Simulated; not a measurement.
# Sb4In4, a composed functional: a self-consistent calculation at fixed positions

Program: an electronic-structure code (development build), plane waves with its own PAW datasets. The cell is strained, with displaced atoms. It was generated, and needn't be a real material.

## Input

Lengths are in Å, energies in eV and positions fractional. Keys for the starting density, mixing and convergence are left out.

```yaml
crystal:
  lattice:
    - [-3.196653, 0.008415, 3.224175]
    - [3.20156, -6.377512, 3.212252]
    - [3.154506, 6.347288, 3.198859]
  atoms:
    - { symbol: Sb, position: [0.967955, 0.13261, 0.361552] }
    - { symbol: Sb, position: [0.041854, 0.640003, 0.867955] }
    - { symbol: Sb, position: [0.489325, 0.138219, 0.857305] }
    - { symbol: Sb, position: [0.49095, 0.62727, 0.357632] }
    - { symbol: In, position: [0.002664, 0.970893, 0.973778] }
    - { symbol: In, position: [0.037102, 0.519213, 0.466733] }
    - { symbol: In, position: [0.441598, 0.020855, 0.513123] }
    - { symbol: In, position: [0.497151, 0.507194, 0.01031] }
kpoints:
  mp_grid: { grid: [4, 3, 3], shift: [0.0, 0.0, 0.0] }
magnetization:
  spin_polarized: false
scf:
  occupations: { method: fermi_dirac, width: 0.0111 }
  lower_state_search: "off"
hamiltonian:
  pseudopotentials: { kind: paw }
  xc: { exchange: r2scan, correlation: pbesol }
basis:
  ecutwfc: 500
```

## Result

- Free energy: -48517.0163 eV per cell, -6064.6270 eV per atom (its zero depends on the PAW datasets)
- Energy extrapolated to zero smearing: -48517.0163 eV per cell
- Valence electrons: 112
- k-points at the start of the run: 19
- Spin: not polarised

Electrons near each atom are the smooth valence density's integral over a sphere (radii in Å: Sb 1.40, In 1.40). The spheres may overlap, only waves up to 11 Å⁻¹ are summed, and the values aren't ionic charges.

| Atom | Electrons |
|---|---|
| Sb 1 | 13.19 |
| Sb 2 | 13.32 |
| Sb 3 | 13.29 |
| Sb 4 | 13.40 |
| In 5 | 11.57 |
| In 6 | 11.54 |
| In 7 | 11.54 |
| In 8 | 11.57 |

Long-wave Fourier components of the smooth valence density, as its integral over the cell times exp(-iG·r), in electrons:

| h k l | d, Å | Re | Im |
|---|---|---|---|
| 0 1 0 | 7.386 | -0.36 | 2.25 |
| 0 0 1 | 7.339 | 0.50 | -0.63 |
| 0 1 -1 | 6.362 | -1.18 | -2.91 |
| 1 0 0 | 4.540 | -0.20 | -8.28 |
| 0 1 1 | 4.514 | -0.38 | 8.95 |
| 1 0 1 | 3.877 | 3.56 | 0.82 |
| 1 1 0 | 3.876 | 5.32 | 6.08 |
| 1 -1 0 | 3.859 | -1.63 | -2.05 |
| 0 2 -1 | 3.849 | -0.30 | 8.78 |
| 1 0 -1 | 3.845 | -3.62 | 2.47 |
| 0 1 -2 | 3.829 | 0.63 | 3.81 |
| 1 -1 1 | 3.702 | 41.3 | -36.4 |
| 0 2 0 | 3.693 | 29.2 | -43.3 |
| 1 1 -1 | 3.689 | 38.8 | 39.0 |

This state isn't known to be the ground state.
